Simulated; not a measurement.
# O4Li2Na2, PBE0: a self-consistent calculation at fixed positions

Program: an electronic-structure code (development build), plane waves with its own PAW datasets. The cell is a known structure type with other elements put in, at an estimated volume. It was generated, and needn't be a real material.

## Input

Lengths are in Å, energies in eV and positions fractional. Keys for the starting density, mixing and convergence are left out.

```yaml
crystal:
  lattice:
    - [0.0, 4.144934, 0.0]
    - [4.144934, 0.0, 0.0]
    - [2.072467, 2.072467, -4.677514]
  atoms:
    - { symbol: O, position: [0.219, 0.219, 0.562] }
    - { symbol: O, position: [0.969, 0.469, 0.062] }
    - { symbol: O, position: [0.531, 0.031, 0.938] }
    - { symbol: O, position: [0.781, 0.781, 0.438] }
    - { symbol: Li, position: [0.0, 0.0, 0.0] }
    - { symbol: Li, position: [0.75, 0.25, 0.5] }
    - { symbol: Na, position: [0.5, 0.5, 0.0] }
    - { symbol: Na, position: [0.25, 0.75, 0.5] }
kpoints:
  mp_grid: { grid: [3, 3, 3], shift: [0, 0, 0] }
magnetization:
  spin_polarized: false
scf:
  occupations: { method: fermi_dirac }
hamiltonian:
  pseudopotentials: { kind: paw }
  xc: pbe0
basis:
  ecutwfc: 420
```

## Result

The hybrid ran on the mesh above. Its free energy and density were then corrected to a 5×5×4 mesh, by adding the change that a PBE run showed between the two meshes.

- Free energy: -5643.5064 eV per cell, -705.4383 eV per atom (its zero depends on the PAW datasets)
- Valence electrons: 48
- k-points at the start of the run: 6
- Spin: not polarised

Electrons near each atom are the smooth valence density's integral over a sphere (radii in Å: O 0.95, Li 1.40, Na 1.40). The spheres may overlap, only waves up to 11 Å⁻¹ are summed, and the values aren't ionic charges.

| Atom | Electrons |
|---|---|
| O 1 | 5.43 |
| O 2 | 5.43 |
| O 3 | 5.43 |
| O 4 | 5.43 |
| Li 5 | 3.42 |
| Li 6 | 3.42 |
| Na 7 | 8.96 |
| Na 8 | 8.96 |

Long-wave Fourier components of the smooth valence density, as its integral over the cell times exp(-iG·r), in electrons:

| h k l | d, Å | Re | Im |
|---|---|---|---|
| 0 1 0 | 3.790 | -3.30 | 3.30 |
| 0 1 1 | 3.790 | -3.30 | -3.30 |
| 1 0 0 | 3.790 | -3.30 | -3.30 |
| 1 0 1 | 3.790 | -3.30 | 3.30 |
| 0 1 2 | 2.492 | -8.75 | 8.75 |
| 0 1 -1 | 2.492 | -8.75 | -8.75 |
| 1 0 2 | 2.492 | -8.75 | -8.75 |
| 1 0 -1 | 2.492 | -8.75 | 8.75 |
| 1 1 0 | 2.484 | 1.57 | 0.00 |
| 1 1 2 | 2.484 | 1.57 | 0.00 |
| 1 -1 1 | 2.484 | 1.57 | 0.00 |
| 1 -1 -1 | 2.484 | 1.57 | 0.00 |
| 0 0 2 | 2.339 | 25.1 | 0.00 |
| 0 2 1 | 2.072 | 26.6 | 0.00 |

This state isn't known to be the ground state.
